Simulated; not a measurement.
# Li4Se8, PBE: a self-consistent calculation at fixed positions

Program: an electronic-structure code (development build), plane waves with its own PAW datasets. The cell is a known structure type with other elements put in, then strained and with its atoms displaced. It was generated, and needn't be a real material.

## Input

Lengths are in Å, energies in eV and positions fractional. Keys for the starting density, mixing and convergence are left out.

```yaml
crystal:
  lattice:
    - [6.77284, 0.072889, -0.072885]
    - [0.042859, 4.209747, 0.106084]
    - [-0.086405, 0.213881, 8.331235]
  atoms:
    - { symbol: Li, position: [0.264122, 0.255615, 0.120519] }
    - { symbol: Li, position: [0.259231, 0.780482, 0.627297] }
    - { symbol: Li, position: [0.73579, 0.226955, 0.394816] }
    - { symbol: Li, position: [0.764606, 0.728224, 0.879503] }
    - { symbol: Se, position: [0.873065, 0.263305, 0.080774] }
    - { symbol: Se, position: [0.645345, 0.762, 0.56382] }
    - { symbol: Se, position: [0.347096, 0.291878, 0.409146] }
    - { symbol: Se, position: [0.13627, 0.775761, 0.938709] }
    - { symbol: Se, position: [0.963205, 0.259127, 0.659704] }
    - { symbol: Se, position: [0.532163, 0.754463, 0.174896] }
    - { symbol: Se, position: [0.467608, 0.212852, 0.823702] }
    - { symbol: Se, position: [0.025598, 0.731093, 0.332476] }
kpoints:
  mp_grid: { grid: [3, 4, 2], shift: [0.0, 0.0, 0.0] }
magnetization:
  spin_polarized: false
scf:
  occupations: { method: fermi_dirac }
  lower_state_search: "off"
hamiltonian:
  pseudopotentials: { kind: paw }
  xc: pbe
basis:
  ecutwfc: 420
```

## Result

- Free energy: -44573.6085 eV per cell, -3714.4674 eV per atom (its zero depends on the PAW datasets)
- Energy extrapolated to zero smearing: -44573.4580 eV per cell
- Valence electrons: 140
- k-points at the start of the run: 14
- Spin: not polarised

Electrons near each atom are the smooth valence density's integral over a sphere (radii in Å: Li 1.40, Se 1.40). The spheres may overlap, only waves up to 11 Å⁻¹ are summed, and the values aren't ionic charges.

| Atom | Electrons |
|---|---|
| Li 1 | 2.80 |
| Li 2 | 2.61 |
| Li 3 | 2.79 |
| Li 4 | 2.69 |
| Se 5 | 14.74 |
| Se 6 | 14.76 |
| Se 7 | 14.75 |
| Se 8 | 14.73 |
| Se 9 | 14.72 |
| Se 10 | 14.71 |
| Se 11 | 14.69 |
| Se 12 | 14.69 |

Long-wave Fourier components of the smooth valence density, as its integral over the cell times exp(-iG·r), in electrons:

| h k l | d, Å | Re | Im |
|---|---|---|---|
| 0 0 1 | 8.322 | -1.48 | -3.94 |
| 1 0 0 | 6.771 | 2.10 | -0.01 |
| 1 0 -1 | 5.309 | 6.70 | -1.89 |
| 1 0 1 | 5.196 | 3.88 | -2.94 |
| 0 1 0 | 4.205 | 0.08 | 0.46 |
| 0 0 2 | 4.161 | 3.72 | -0.33 |
| 0 1 1 | 3.833 | 20.0 | 6.44 |
| 0 1 -1 | 3.678 | -10.8 | -5.87 |
| 1 1 0 | 3.607 | -5.06 | -0.71 |
| 1 0 -2 | 3.580 | -24.3 | 3.59 |
| 1 -1 0 | 3.538 | -1.76 | 1.44 |
| 1 0 2 | 3.511 | 34.1 | -1.55 |
| 2 0 0 | 3.385 | 26.4 | 1.92 |
| 1 1 1 | 3.349 | 22.4 | -3.87 |

This state isn't known to be the ground state.
